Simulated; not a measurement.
# Br6Rh2, PBE: a self-consistent calculation at fixed positions

Program: an electronic-structure code (development build), plane waves with its own PAW datasets. The cell is a known structure type with other elements put in, then strained and with its atoms displaced. It was generated, and needn't be a real material.

## Input

Lengths are in Å, energies in eV and positions fractional. Keys for the starting density, mixing and convergence are left out.

```yaml
crystal:
  lattice:
    - [6.469163, -0.050539, 0.032678]
    - [3.278622, -5.57419, 0.112782]
    - [2.056121, 0.089189, -6.073419]
  atoms:
    - { symbol: Br, position: [0.414718, 0.660229, 0.232082] }
    - { symbol: Br, position: [0.93173, 0.651525, 0.769195] }
    - { symbol: Br, position: [0.580614, 0.321714, 0.763083] }
    - { symbol: Br, position: [0.077395, 0.337383, 0.230303] }
    - { symbol: Rh, position: [0.16993, 0.662251, 0.998246] }
    - { symbol: Rh, position: [0.827716, 0.336873, 0.993759] }
    - { symbol: Br, position: [0.235753, 0.98765, 0.772836] }
    - { symbol: Br, position: [0.778539, 0.999652, 0.215619] }
kpoints:
  mp_grid: { grid: [4, 3, 3], shift: [0.0, 0.0, 0.5] }
magnetization:
  spin_polarized: false
scf:
  occupations: { method: fermi_dirac }
  lower_state_search: "off"
hamiltonian:
  pseudopotentials: { kind: paw }
  xc: pbe
basis:
  ecutwfc: 420
```

## Result

- Free energy: -29508.1733 eV per cell, -3688.5217 eV per atom (its zero depends on the PAW datasets)
- Energy extrapolated to zero smearing: -29508.1704 eV per cell
- Valence electrons: 76
- k-points at the start of the run: 19
- Spin: not polarised

Electrons near each atom are the smooth valence density's integral over a sphere (radii in Å: Br 1.40, Rh 1.40). The spheres may overlap, only waves up to 11 Å⁻¹ are summed, and the values aren't ionic charges.

| Atom | Electrons |
|---|---|
| Br 1 | 6.07 |
| Br 2 | 6.06 |
| Br 3 | 6.04 |
| Br 4 | 6.02 |
| Rh 5 | 16.21 |
| Rh 6 | 16.13 |
| Br 7 | 6.05 |
| Br 8 | 6.08 |

Long-wave Fourier components of the smooth valence density, as the integral over the cell of the density times exp(-iG·r), in electrons:

| h k l | d, Å | Re | Im |
|---|---|---|---|
| 0 0 1 | 6.081 | 34.3 | 0.84 |
| 0 1 0 | 5.546 | -15.6 | -0.12 |
| 1 1 0 | 5.429 | 16.2 | 0.72 |
| 1 0 0 | 5.311 | 15.3 | -0.36 |
| 1 0 1 | 4.740 | 13.6 | 0.24 |
| 1 1 1 | 4.712 | 13.7 | 0.41 |
| 0 1 -1 | 4.170 | -13.3 | 0.21 |
| 0 1 1 | 4.029 | -12.4 | -0.04 |
| 1 1 -1 | 3.606 | 12.2 | 0.38 |
| 1 0 -1 | 3.525 | 11.6 | 0.23 |
| 1 2 0 | 3.204 | -20.6 | -0.22 |
| 2 1 1 | 3.172 | 21.3 | 0.90 |
| 1 -1 0 | 3.131 | -22.3 | -0.10 |
| 2 1 0 | 3.068 | 4.40 | 0.29 |

This state isn't known to be the ground state.
